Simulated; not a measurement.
# Mn2Ce6, r2SCAN: a self-consistent calculation at fixed positions

Program: an electronic-structure code (development build), plane waves with its own PAW datasets. The cell is a known structure type with other elements put in, at an estimated volume. It was generated, and needn't be a real material.

## Input

Lengths are in Å, energies in eV and positions fractional. Keys for the starting density, mixing and convergence are left out.

```yaml
crystal:
  lattice:
    - [5.03576817, 5.03576817, 0.0]
    - [0.0, 5.03576817, 5.03576817]
    - [5.03576817, 0.0, 5.03576817]
  atoms:
    - { symbol: Mn, position: [0.0, 0.0, 0.0], spin: 4.5 }
    - { symbol: Mn, position: [0.5, 0.5, 0.5], spin: 4.5 }
    - { symbol: Ce, position: [0.0, 0.5, 0.0], spin: 1.0 }
    - { symbol: Ce, position: [0.5, 0.0, 0.5], spin: 1.0 }
    - { symbol: Ce, position: [0.0, 0.0, 0.5], spin: 1.0 }
    - { symbol: Ce, position: [0.5, 0.5, 0.0], spin: 1.0 }
    - { symbol: Ce, position: [0.0, 0.5, 0.5], spin: 1.0 }
    - { symbol: Ce, position: [0.5, 0.0, 0.0], spin: 1.0 }
kpoints:
  mp_grid: { grid: [3, 3, 3], shift: [0.0, 0.0, 0.0] }
magnetization:
  spin_polarized: true
scf:
  occupations: { method: fermi_dirac }
hamiltonian:
  pseudopotentials: { kind: paw }
  xc: r2scan
basis:
  ecutwfc: 500
```

## Result

- Free energy: -47345.3809 eV per cell, -5918.1726 eV per atom (its zero depends on the PAW datasets)
- Energy extrapolated to zero smearing: -47345.0892 eV per cell
- Valence electrons: 102
- k-points at the start of the run: 14 (the crystal's symmetry wasn't imposed)
- Spin: collinear
- Total spin moment of the cell: about -2.4 μB

Electrons near each atom are the smooth valence density's integral over a sphere (radii in Å: Mn 1.40, Ce 1.40). The spheres may overlap, only waves up to 11 Å⁻¹ are summed, and the values aren't ionic charges. The spin moments are the program's own, from other spheres that don't overlap.

| Atom | Electrons | Spin moment, μB |
|---|---|---|
| Mn 1 | 13.79 | 4.61 |
| Mn 2 | 13.79 | 4.61 |
| Ce 3 | 9.36 | -1.53 |
| Ce 4 | 9.36 | -1.53 |
| Ce 5 | 9.36 | -1.53 |
| Ce 6 | 9.36 | -1.53 |
| Ce 7 | 9.36 | -1.53 |
| Ce 8 | 9.36 | -1.53 |

Long-wave Fourier components of the smooth valence density, as its integral over the cell times exp(-iG·r), in electrons:

| h k l | d, Å | Re | Im |
|---|---|---|---|
| 0 1 1 | 5.036 | 9.35 | 0.00 |
| 1 0 1 | 5.036 | 9.34 | 0.00 |
| 1 1 0 | 5.036 | 9.35 | 0.00 |
| 0 1 -1 | 3.561 | 11.0 | 0.00 |
| 1 0 -1 | 3.561 | 11.0 | 0.00 |
| 1 1 2 | 3.561 | 11.0 | 0.00 |
| 1 2 1 | 3.561 | 11.0 | 0.00 |
| 1 -1 0 | 3.561 | 11.0 | 0.00 |
| 2 1 1 | 3.561 | 11.0 | 0.00 |
| 0 0 2 | 2.907 | 45.7 | 0.00 |
| 0 2 0 | 2.907 | 45.7 | 0.00 |
| 2 0 0 | 2.907 | 45.7 | 0.00 |
| 2 2 2 | 2.907 | 45.7 | 0.00 |
| 0 2 2 | 2.518 | 37.6 | 0.00 |

This state isn't known to be the ground state. An open f shell has many self-consistent states, and a run often ends in a higher one.
